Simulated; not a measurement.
# Co3Si2Mn, a composed functional: a self-consistent calculation at fixed positions

Program: an electronic-structure code (development build), plane waves with its own PAW datasets. The cell is a known structure type with other elements put in, then strained and with its atoms displaced. It was generated, and needn't be a real material.

## Input

Lengths are in Å, energies in eV and positions fractional. Keys for the starting density, mixing and convergence are left out.

```yaml
crystal:
  lattice:
    - [2.465911, 4.257531, -0.013872]
    - [-2.432117, 4.23802, -0.01442]
    - [0.000329, -0.009805, 2.972823]
  atoms:
    - { symbol: Co, position: [0.505145, 0.505194, 0.493986] }
    - { symbol: Co, position: [0.508401, 0.995469, 0.491998] }
    - { symbol: Co, position: [1.5e-05, 0.503012, 0.50539] }
    - { symbol: Si, position: [0.334544, 0.333454, 0.017219] }
    - { symbol: Si, position: [0.651906, 0.674517, 0.99926] }
    - { symbol: Mn, position: [0.996647, 0.005286, 0.006403] }
kpoints:
  mp_grid: { grid: [4, 4, 6], shift: [0.0, 0.0, 0.0] }
magnetization:
  spin_polarized: false
scf:
  occupations: { method: fermi_dirac, width: 0.0954 }
  lower_state_search: "off"
hamiltonian:
  pseudopotentials: { kind: paw }
  xc: { exchange: { rpw86: 0.36, b88: 0.64 }, correlation: vwn5 }
basis:
  ecutwfc: 420
```

## Result

- Free energy: -20755.5001 eV per cell, -3459.2500 eV per atom (its zero depends on the PAW datasets)
- Energy extrapolated to zero smearing: -20755.3630 eV per cell
- Valence electrons: 74
- k-points at the start of the run: 52
- Spin: not polarised

Electrons near each atom are the smooth valence density's integral over a sphere (radii in Å: Co 1.39, Si 1.40, Mn 1.40). The spheres may overlap, only waves up to 11 Å⁻¹ are summed, and the values aren't ionic charges.

| Atom | Electrons |
|---|---|
| Co 1 | 18.20 |
| Co 2 | 18.21 |
| Co 3 | 18.04 |
| Si 4 | 5.49 |
| Si 5 | 5.78 |
| Mn 6 | 14.15 |

Long-wave Fourier components of the smooth valence density, as its integral over the cell times exp(-iG·r), in electrons:

| h k l | d, Å | Re | Im |
|---|---|---|---|
| 1 0 0 | 4.258 | -4.57 | 1.40 |
| 1 1 0 | 4.248 | -4.32 | -0.52 |
| 0 1 0 | 4.229 | -4.29 | 0.82 |
| 0 0 1 | 2.973 | -25.4 | -1.26 |
| 2 1 0 | 2.460 | -1.08 | 0.64 |
| 1 -1 0 | 2.449 | -1.10 | 1.31 |
| 1 1 -1 | 2.443 | 19.7 | 0.69 |
| 1 2 0 | 2.443 | -1.12 | 0.21 |
| 1 0 -1 | 2.441 | 19.6 | -1.85 |
| 0 1 -1 | 2.436 | 19.7 | -0.33 |
| 1 0 1 | 2.434 | 19.6 | 0.29 |
| 1 1 1 | 2.428 | 19.7 | -0.44 |
| 0 1 1 | 2.428 | 19.6 | -2.03 |
| 2 0 0 | 2.129 | 38.2 | -1.44 |

This state isn't known to be the ground state.
